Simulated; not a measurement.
# HgCu2I4, PBE: a self-consistent calculation at fixed positions

Program: an electronic-structure code (development build), plane waves with its own PAW datasets. The cell is strained, with displaced atoms. It was generated, and needn't be a real material.

## Input

Lengths are in Å, energies in eV and positions fractional. Keys for the starting density, mixing and convergence are left out.

```yaml
crystal:
  lattice:
    - [6.268634, -0.092726, 0.06509]
    - [-0.092726, 6.094767, -0.160003]
    - [0.065679, -0.161451, 6.27677]
  atoms:
    - { symbol: Hg, position: [0.009341, 0.998489, 0.996688] }
    - { symbol: Cu, position: [0.994458, 0.489785, 0.505403] }
    - { symbol: Cu, position: [0.497797, 0.0051, 0.499652] }
    - { symbol: I, position: [0.269651, 0.254901, 0.281475] }
    - { symbol: I, position: [0.244467, 0.738971, 0.724298] }
    - { symbol: I, position: [0.749093, 0.741552, 0.278828] }
    - { symbol: I, position: [0.753242, 0.254857, 0.716522] }
kpoints:
  mp_grid: { grid: [3, 3, 3], shift: [0.0, 0.0, 0.0] }
magnetization:
  spin_polarized: false
scf:
  occupations: { method: fermi_dirac }
  lower_state_search: "off"
hamiltonian:
  pseudopotentials: { kind: paw }
  xc: pbe
basis:
  ecutwfc: 420
```

## Result

- Free energy: -57116.7414 eV per cell, -8159.5345 eV per atom (its zero depends on the PAW datasets)
- Energy extrapolated to zero smearing: -57116.7354 eV per cell
- Valence electrons: 126
- k-points at the start of the run: 14
- Spin: not polarised

Electrons near each atom are the smooth valence density's integral over a sphere (radii in Å: Hg 1.40, Cu 1.40, I 1.40). The spheres may overlap, only waves up to 11 Å⁻¹ are summed, and the values aren't ionic charges.

| Atom | Electrons |
|---|---|
| Hg 1 | 18.55 |
| Cu 2 | 18.57 |
| Cu 3 | 18.48 |
| I 4 | 15.14 |
| I 5 | 15.16 |
| I 6 | 15.11 |
| I 7 | 15.17 |

Long-wave Fourier components of the smooth valence density, as the integral over the cell of the density times exp(-iG·r), in electrons:

| h k l | d, Å | Re | Im |
|---|---|---|---|
| 0 0 1 | 6.269 | -28.8 | 0.93 |
| 1 0 0 | 6.266 | 16.5 | -0.51 |
| 0 1 0 | 6.087 | 14.9 | -1.57 |
| 0 1 -1 | 4.484 | 16.1 | 3.10 |
| 1 0 1 | 4.476 | 16.2 | 1.59 |
| 1 -1 0 | 4.431 | -17.4 | -2.88 |
| 1 0 -1 | 4.389 | 15.5 | -4.99 |
| 1 1 0 | 4.303 | -17.2 | -0.20 |
| 0 1 1 | 4.259 | 15.7 | 2.08 |
| 1 -1 1 | 3.709 | 44.1 | -47.1 |
| 1 1 -1 | 3.587 | 44.9 | -44.8 |
| 1 -1 -1 | 3.534 | 46.9 | 44.7 |
| 1 1 1 | 3.511 | 45.5 | 44.6 |
| 0 0 2 | 3.135 | 3.64 | -0.28 |

This state isn't known to be the ground state.
